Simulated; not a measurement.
# OHf2, PBE: a self-consistent calculation at fixed positions

Program: an electronic-structure code (development build), plane waves with its own PAW datasets. The system is an isolated atom, molecule or cluster in a periodic box.

## Input

Lengths are in Å, energies in eV and positions fractional. Keys for the starting density, mixing and convergence are left out.

```yaml
crystal:
  lattice:
    - [9.915371, 0.0, 0.0]
    - [0.0, 11.767705, 0.0]
    - [0.0, 0.0, 11.166094]
  atoms:
    - { symbol: O, position: [0.504178849, 0.499140758, 0.497810431] }
    - { symbol: Hf, position: [0.5597887, 0.370918432, 0.390902919] }
    - { symbol: Hf, position: [0.4402113, 0.629081568, 0.609097081] }
kpoints:
  mp_grid: { grid: [1, 1, 1], shift: [0.0, 0.0, 0.0] }
magnetization:
  spin_polarized: false
scf:
  occupations: { method: fermi_dirac }
  lower_state_search: "off"
hamiltonian:
  pseudopotentials: { kind: paw }
  xc: pbe
basis:
  ecutwfc: 420
```

## Result

- Free energy: -32002.4321 eV per cell, -10667.4774 eV per atom (its zero depends on the PAW datasets)
- Energy extrapolated to zero smearing: -32002.1698 eV per cell
- Valence electrons: 58
- k-points at the start of the run: 1
- Spin: not polarised

Electrons near each atom are the smooth valence density's integral over a sphere (radii in Å: O 0.95, Hf 1.40). The spheres may overlap, only waves up to 11 Å⁻¹ are summed, and the values aren't ionic charges.

| Atom | Electrons |
|---|---|
| O 1 | 5.65 |
| Hf 2 | 23.77 |
| Hf 3 | 23.70 |

Long-wave Fourier components of the smooth valence density, as its integral over the cell times exp(-iG·r), in electrons:

| h k l | d, Å | Re | Im |
|---|---|---|---|
| 0 1 0 | 11.768 | -40.5 | -0.02 |
| 0 0 1 | 11.166 | -44.6 | -0.07 |
| 1 0 0 | 9.915 | -51.8 | 0.15 |
| 0 1 1 | 8.100 | 9.57 | 0.11 |
| 0 1 -1 | 8.100 | 53.6 | -0.05 |
| 1 1 0 | 7.583 | 49.1 | -0.13 |
| 1 -1 0 | 7.583 | 23.9 | -0.18 |
| 1 0 1 | 7.414 | 51.1 | -0.08 |
| 1 0 -1 | 7.414 | 29.1 | -0.23 |
| 1 1 1 | 6.273 | -25.9 | 0.04 |
| 1 1 -1 | 6.273 | -50.3 | 0.20 |
| 1 -1 1 | 6.273 | -46.1 | 0.10 |
| 1 -1 -1 | 6.273 | 7.89 | 0.27 |
| 0 2 0 | 5.884 | 3.48 | 0.07 |

This state isn't known to be the ground state.
